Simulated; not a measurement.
# LiF6Cr, PBE: a self-consistent calculation at fixed positions

Program: an electronic-structure code (development build), plane waves with its own PAW datasets. The cell is a known structure type with other elements put in, then strained and with its atoms displaced. It was generated, and needn't be a real material.

## Input

Lengths are in Å, energies in eV and positions fractional. Keys for the starting density, mixing and convergence are left out.

```yaml
crystal:
  lattice:
    - [3.350347, 1.953496, 2.156177]
    - [-3.382935, 1.955548, 2.204542]
    - [-0.014516, -3.904973, 2.17674]
  atoms:
    - { symbol: Li, position: [0.496957, 0.504472, 0.501428] }
    - { symbol: F, position: [0.251578, 0.908473, 0.253303] }
    - { symbol: F, position: [0.253394, 0.238903, 0.900077] }
    - { symbol: F, position: [0.904447, 0.265156, 0.252672] }
    - { symbol: F, position: [0.733045, 0.078986, 0.772429] }
    - { symbol: F, position: [0.095263, 0.71461, 0.748252] }
    - { symbol: F, position: [0.752583, 0.744866, 0.105552] }
    - { symbol: Cr, position: [0.996996, 0.004419, 0.995819] }
kpoints:
  mp_grid: { grid: [4, 4, 4], shift: [0.0, 0.5, 0.0] }
magnetization:
  spin_polarized: false
scf:
  occupations: { method: cold, width: 0.0389 }
  lower_state_search: "off"
hamiltonian:
  pseudopotentials: { kind: paw }
  xc: pbe
basis:
  ecutwfc: 420
```

## Result

- Free energy: -8431.1009 eV per cell, -1053.8876 eV per atom (its zero depends on the PAW datasets)
- Energy extrapolated to zero smearing: -8431.0996 eV per cell
- Valence electrons: 59
- k-points at the start of the run: 32
- Spin: not polarised

Electrons near each atom are the smooth valence density's integral over a sphere (radii in Å: Li 1.40, F 0.96, Cr 1.40). The spheres may overlap, only waves up to 11 Å⁻¹ are summed, and the values aren't ionic charges.

| Atom | Electrons |
|---|---|
| Li 1 | 2.20 |
| F 2 | 6.83 |
| F 3 | 6.86 |
| F 4 | 6.81 |
| F 5 | 6.95 |
| F 6 | 6.76 |
| F 7 | 6.82 |
| Cr 8 | 19.84 |

Long-wave Fourier components of the smooth valence density, as its integral over the cell times exp(-iG·r), in electrons:

| h k l | d, Å | Re | Im |
|---|---|---|---|
| 0 1 0 | 4.383 | 17.9 | 0.17 |
| 0 0 1 | 4.361 | 19.5 | 0.01 |
| 1 0 0 | 4.328 | 18.5 | 0.11 |
| 0 1 -1 | 3.380 | 11.0 | -0.84 |
| 1 0 -1 | 3.378 | 9.26 | 1.44 |
| 1 -1 0 | 3.366 | 8.66 | 0.14 |
| 0 1 1 | 2.866 | 12.6 | -0.76 |
| 1 1 0 | 2.856 | 9.31 | 0.24 |
| 1 0 1 | 2.836 | 12.1 | 0.56 |
| 1 -1 -1 | 2.677 | 15.5 | 0.83 |
| 1 1 -1 | 2.675 | 16.9 | 1.45 |
| 1 -1 1 | 2.653 | 13.7 | -0.02 |
| 0 2 0 | 2.192 | -4.06 | -2.12 |
| 0 0 2 | 2.180 | -6.14 | 1.70 |

This state isn't known to be the ground state.
